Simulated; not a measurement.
# Sb2O2Br, a composed functional: a self-consistent calculation at fixed positions

Program: an electronic-structure code (development build), plane waves with its own PAW datasets. The cell is a known structure type with other elements put in, at an estimated volume. It was generated, and needn't be a real material.

## Input

Lengths are in Å, energies in eV and positions fractional. Keys for the starting density, mixing and convergence are left out.

```yaml
crystal:
  lattice:
    - [0.0, 3.906488, 0.0]
    - [3.906488, 0.0, 0.0]
    - [1.953244, 1.953244, -6.494161]
  atoms:
    - { symbol: Sb, position: [0.15, 0.15, 0.7] }
    - { symbol: Sb, position: [0.85, 0.85, 0.3] }
    - { symbol: O, position: [0.75, 0.25, 0.5] }
    - { symbol: O, position: [0.25, 0.75, 0.5] }
    - { symbol: Br, position: [0.5, 0.5, 0.0] }
kpoints:
  mp_grid: { grid: [3, 3, 2], shift: [0, 0, 0] }
magnetization:
  spin_polarized: false
scf:
  occupations: { method: fermi_dirac, width: 0.0128 }
hamiltonian:
  pseudopotentials: { kind: paw }
  xc: { preset: r2scan0, exx: 0.12 }
basis:
  ecutwfc: 500
```

## Result

The hybrid ran on the mesh above. Its free energy and density were then corrected to a 5×5×3 mesh, by adding the change that an r2SCAN run showed between the two meshes.

- Free energy: -16925.6908 eV per cell, -3385.1382 eV per atom (its zero depends on the PAW datasets)
- Valence electrons: 49
- k-points at the start of the run: 8
- Spin: not polarised

Electrons near each atom are the smooth valence density's integral over a sphere (radii in Å: Sb 1.40, O 0.95, Br 1.40). The spheres may overlap, only waves up to 11 Å⁻¹ are summed, and the values aren't ionic charges.

| Atom | Electrons |
|---|---|
| Sb 1 | 12.73 |
| Sb 2 | 12.73 |
| O 3 | 5.61 |
| O 4 | 5.61 |
| Br 5 | 6.06 |

Long-wave Fourier components of the smooth valence density, as its integral over the cell times exp(-iG·r), in electrons:

| h k l | d, Å | Re | Im |
|---|---|---|---|
| 0 0 1 | 6.494 | -13.4 | 0.00 |
| 0 1 0 | 3.741 | 8.04 | 0.00 |
| 0 1 1 | 3.741 | 8.04 | 0.00 |
| 1 0 0 | 3.741 | 8.04 | 0.00 |
| 1 0 1 | 3.741 | 8.04 | 0.00 |
| 0 0 2 | 3.247 | -2.46 | 0.00 |
| 0 1 2 | 2.900 | -18.8 | 0.00 |
| 0 1 -1 | 2.900 | -18.8 | 0.00 |
| 1 0 2 | 2.900 | -18.8 | 0.00 |
| 1 0 -1 | 2.900 | -18.8 | 0.00 |
| 1 1 1 | 2.762 | 10.3 | 0.00 |
| 1 -1 0 | 2.762 | 10.3 | 0.00 |
| 1 1 0 | 2.542 | 5.26 | 0.00 |
| 1 1 2 | 2.542 | 5.26 | 0.00 |

This state isn't known to be the ground state.
